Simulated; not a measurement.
# Ru3Ti, r2SCAN: a self-consistent calculation at fixed positions

Program: an electronic-structure code (development build), plane waves with its own PAW datasets. The cell is a known structure type with other elements put in, at an estimated volume. It was generated, and needn't be a real material.

## Input

Lengths are in Å, energies in eV and positions fractional. Keys for the starting density, mixing and convergence are left out.

```yaml
crystal:
  lattice:
    - [0.0, 3.80792, 0.0]
    - [3.80792, 0.0, 0.0]
    - [1.90396, 1.90396, -3.883603]
  atoms:
    - { symbol: Ru, position: [0.5, 0.5, 0.0] }
    - { symbol: Ti, position: [0.0, 0.0, 0.0] }
    - { symbol: Ru, position: [0.75, 0.25, 0.5] }
    - { symbol: Ru, position: [0.25, 0.75, 0.5] }
kpoints:
  mp_grid: { grid: [5, 5, 5], shift: [0.0, 0.0, 0.0] }
magnetization:
  spin_polarized: false
scf:
  occupations: { method: fermi_dirac, width: 0.0192 }
  lower_state_search: "off"
hamiltonian:
  pseudopotentials: { kind: paw }
  xc: r2scan
basis:
  ecutwfc: 500
```

## Result

- Free energy: -20177.1494 eV per cell, -5044.2873 eV per atom (its zero depends on the PAW datasets)
- Energy extrapolated to zero smearing: -20177.1471 eV per cell
- Valence electrons: 60
- k-points at the start of the run: 18
- Spin: not polarised

Electrons near each atom are the smooth valence density's integral over a sphere (radii in Å: Ru 1.40, Ti 1.40). The spheres may overlap, only waves up to 11 Å⁻¹ are summed, and the values aren't ionic charges.

| Atom | Electrons |
|---|---|
| Ru 1 | 15.37 |
| Ti 2 | 11.21 |
| Ru 3 | 15.38 |
| Ru 4 | 15.38 |

Long-wave Fourier components of the smooth valence density, as its integral over the cell times exp(-iG·r), in electrons:

| h k l | d, Å | Re | Im |
|---|---|---|---|
| 0 0 1 | 3.884 | -3.01 | 0.00 |
| 0 1 0 | 3.419 | -2.74 | 0.00 |
| 0 1 1 | 3.419 | -2.74 | 0.00 |
| 1 0 0 | 3.419 | -2.74 | 0.00 |
| 1 0 1 | 3.419 | -2.74 | 0.00 |
| 1 1 1 | 2.693 | -2.06 | 0.00 |
| 1 -1 0 | 2.693 | -2.06 | 0.00 |
| 1 1 0 | 2.213 | 25.6 | 0.00 |
| 1 1 2 | 2.213 | 25.6 | 0.00 |
| 1 -1 1 | 2.213 | 25.6 | 0.00 |
| 1 -1 -1 | 2.213 | 25.6 | 0.00 |
| 0 1 2 | 2.141 | -1.25 | 0.00 |
| 0 1 -1 | 2.141 | -1.25 | 0.00 |
| 1 0 2 | 2.141 | -1.25 | 0.00 |

This state isn't known to be the ground state.
